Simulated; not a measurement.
# CSH4, r2SCAN: a self-consistent calculation at fixed positions

Program: an electronic-structure code (development build), plane waves with its own PAW datasets. The system is an isolated atom, molecule or cluster in a periodic box.

## Input

Lengths are in Å, energies in eV and positions fractional. Keys for the starting density, mixing and convergence are left out.

```yaml
crystal:
  lattice:
    - [9.452834, 0.0, 0.0]
    - [0.0, 10.262812, 0.0]
    - [0.0, 0.0, 10.508852]
  atoms:
    - { symbol: C, position: [0.486789004, 0.549723366, 0.553726881] }
    - { symbol: S, position: [0.57501047, 0.425862363, 0.441733867] }
    - { symbol: H, position: [0.42498953, 0.608552176, 0.494359849] }
    - { symbol: H, position: [0.434605679, 0.492661536, 0.617717001] }
    - { symbol: H, position: [0.566977101, 0.600866611, 0.596956992] }
    - { symbol: H, position: [0.445770746, 0.391447824, 0.382282999] }
kpoints:
  mp_grid: { grid: [1, 1, 1], shift: [0.0, 0.0, 0.0] }
magnetization:
  spin_polarized: false
scf:
  occupations: { method: fermi_dirac }
  lower_state_search: "off"
hamiltonian:
  pseudopotentials: { kind: paw }
  xc: r2scan
basis:
  ecutwfc: 500
```

## Result

- Free energy: -1221.5888 eV per cell, -203.5981 eV per atom (its zero depends on the PAW datasets)
- Energy extrapolated to zero smearing: -1221.5888 eV per cell
- Valence electrons: 14
- k-points at the start of the run: 1
- Spin: not polarised

Electrons near each atom are the smooth valence density's integral over a sphere (radii in Å: C 1.06, S 1.32, H 0.66). The spheres may overlap, only waves up to 11 Å⁻¹ are summed, and the values aren't ionic charges.

| Atom | Electrons |
|---|---|
| C 1 | 4.60 |
| S 2 | 5.47 |
| H 3 | 0.93 |
| H 4 | 0.97 |
| H 5 | 0.96 |
| H 6 | 0.70 |

Long-wave Fourier components of the smooth valence density, as its integral over the cell times exp(-iG·r), in electrons:

| h k l | d, Å | Re | Im |
|---|---|---|---|
| 0 0 1 | 10.509 | -12.0 | -0.28 |
| 0 1 0 | 10.263 | -11.8 | -0.89 |
| 1 0 0 | 9.453 | -12.2 | 1.59 |
| 0 1 1 | 7.342 | 8.35 | 0.70 |
| 0 1 -1 | 7.342 | 11.9 | 0.59 |
| 1 0 1 | 7.028 | 11.3 | -1.35 |
| 1 0 -1 | 7.028 | 9.62 | -1.42 |
| 1 1 0 | 6.953 | 11.4 | -0.71 |
| 1 -1 0 | 6.953 | 9.28 | -1.83 |
| 1 1 1 | 5.799 | -9.05 | 0.55 |
| 1 1 -1 | 5.799 | -10.6 | 0.90 |
| 1 -1 1 | 5.799 | -10.2 | 1.94 |
| 1 -1 -1 | 5.799 | -5.55 | 1.02 |
| 0 0 2 | 5.254 | 7.37 | 0.21 |

This state isn't known to be the ground state.
